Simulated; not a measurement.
# FeRu5, a composed functional: a self-consistent calculation at fixed positions

Program: an electronic-structure code (development build), plane waves with its own PAW datasets. The cell is a known structure type with other elements put in, at an estimated volume. It was generated, and needn't be a real material.

## Input

Lengths are in Å, energies in eV and positions fractional. Keys for the starting density, mixing and convergence are left out.

```yaml
crystal:
  lattice:
    - [0.0, 3.392557, 3.392557]
    - [3.392557, 0.0, 3.392557]
    - [3.392557, 3.392557, 0.0]
  atoms:
    - { symbol: Fe, position: [0.0, 0.0, 0.0] }
    - { symbol: Ru, position: [0.625, 0.625, 0.625] }
    - { symbol: Ru, position: [0.125, 0.625, 0.625] }
    - { symbol: Ru, position: [0.625, 0.625, 0.125] }
    - { symbol: Ru, position: [0.625, 0.125, 0.625] }
    - { symbol: Ru, position: [0.25, 0.25, 0.25] }
kpoints:
  mp_grid: { grid: [5, 5, 5], shift: [0.0, 0.0, 0.0] }
magnetization:
  spin_polarized: false
scf:
  occupations: { method: tetrahedron }
  lower_state_search: "off"
hamiltonian:
  pseudopotentials: { kind: paw }
  xc: { exchange: r2scan, correlation: pbe }
basis:
  ecutwfc: 500
```

## Result

- Free energy: -33929.9241 eV per cell, -5654.9873 eV per atom (its zero depends on the PAW datasets)
- Valence electrons: 96
- k-points at the start of the run: 10
- Spin: not polarised

Electrons near each atom are the smooth valence density's integral over a sphere (radii in Å: Fe 1.40, Ru 1.40). The spheres may overlap, only waves up to 11 Å⁻¹ are summed, and the values aren't ionic charges.

| Atom | Electrons |
|---|---|
| Fe 1 | 15.66 |
| Ru 2 | 15.98 |
| Ru 3 | 15.98 |
| Ru 4 | 15.98 |
| Ru 5 | 15.98 |
| Ru 6 | 15.12 |

Long-wave Fourier components of the smooth valence density, as its integral over the cell times exp(-iG·r), in electrons:

| h k l | d, Å | Re | Im |
|---|---|---|---|
| 0 0 1 | 3.917 | -3.58 | 4.84 |
| 0 1 0 | 3.917 | -3.58 | 4.84 |
| 1 0 0 | 3.917 | -3.58 | 4.84 |
| 1 1 1 | 3.917 | -3.58 | -4.84 |
| 0 1 1 | 3.393 | 1.55 | 0.00 |
| 1 0 1 | 3.393 | 1.55 | 0.00 |
| 1 1 0 | 3.393 | 1.55 | 0.00 |
| 0 1 -1 | 2.399 | 17.4 | 0.00 |
| 1 0 -1 | 2.399 | 17.4 | 0.00 |
| 1 1 2 | 2.399 | 17.4 | 0.00 |
| 1 2 1 | 2.399 | 17.4 | 0.00 |
| 1 -1 0 | 2.399 | 17.4 | 0.00 |
| 2 1 1 | 2.399 | 17.4 | 0.00 |
| 0 1 2 | 2.046 | 17.0 | 14.4 |

This state isn't known to be the ground state.
